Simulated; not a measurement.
# NbRe3, a composed functional: a self-consistent calculation at fixed positions

Program: an electronic-structure code (development build), plane waves with its own PAW datasets. The cell is a known structure type with other elements put in, at an estimated volume. It was generated, and needn't be a real material.

## Input

Lengths are in Å, energies in eV and positions fractional. Keys for the starting density, mixing and convergence are left out.

```yaml
crystal:
  lattice:
    - [0.0, 3.804232, 0.0]
    - [3.804232, 0.0, 0.0]
    - [1.902116, 1.902116, -3.893558]
  atoms:
    - { symbol: Nb, position: [0.0, 0.0, 0.0] }
    - { symbol: Re, position: [0.5, 0.5, 0.0] }
    - { symbol: Re, position: [0.75, 0.25, 0.5] }
    - { symbol: Re, position: [0.25, 0.75, 0.5] }
kpoints:
  mp_grid: { grid: [3, 3, 3], shift: [0, 0, 0] }
magnetization:
  spin_polarized: false
scf:
  occupations: { method: gaussian, width: 0.0369 }
hamiltonian:
  pseudopotentials: { kind: paw }
  xc: { exchange: pbe, correlation: pbe, exx: { coeff: 0.315 } }
basis:
  ecutwfc: 420
```

## Result

The hybrid ran on the mesh above. Its free energy and density were then corrected to a 5×5×5 mesh, by adding the change that a PBE run showed between the two meshes.

- Free energy: -37151.8469 eV per cell, -9287.9617 eV per atom (its zero depends on the PAW datasets)
- Valence electrons: 58
- k-points at the start of the run: 6
- Spin: not polarised

Electrons near each atom are the smooth valence density's integral over a sphere (radii in Å: Nb 1.40, Re 1.40). The spheres may overlap, only waves up to 11 Å⁻¹ are summed, and the values aren't ionic charges.

| Atom | Electrons |
|---|---|
| Nb 1 | 12.02 |
| Re 2 | 14.15 |
| Re 3 | 14.16 |
| Re 4 | 14.16 |

Long-wave Fourier components of the smooth valence density, as its integral over the cell times exp(-iG·r), in electrons:

| h k l | d, Å | Re | Im |
|---|---|---|---|
| 0 0 1 | 3.894 | -1.67 | 0.00 |
| 0 1 0 | 3.418 | -1.55 | 0.00 |
| 1 0 0 | 3.418 | -1.55 | 0.00 |
| 0 1 1 | 3.418 | -1.55 | 0.00 |
| 1 0 1 | 3.418 | -1.55 | 0.00 |
| 1 1 1 | 2.690 | -1.28 | 0.00 |
| 1 -1 0 | 2.690 | -1.28 | 0.00 |
| 1 1 0 | 2.213 | 20.6 | 0.00 |
| 1 1 2 | 2.213 | 20.6 | 0.00 |
| 1 -1 1 | 2.213 | 20.6 | 0.00 |
| 1 -1 -1 | 2.213 | 20.6 | 0.00 |
| 0 1 -1 | 2.144 | -0.95 | 0.00 |
| 1 0 -1 | 2.144 | -0.95 | 0.00 |
| 0 1 2 | 2.144 | -0.95 | 0.00 |

This state isn't known to be the ground state.
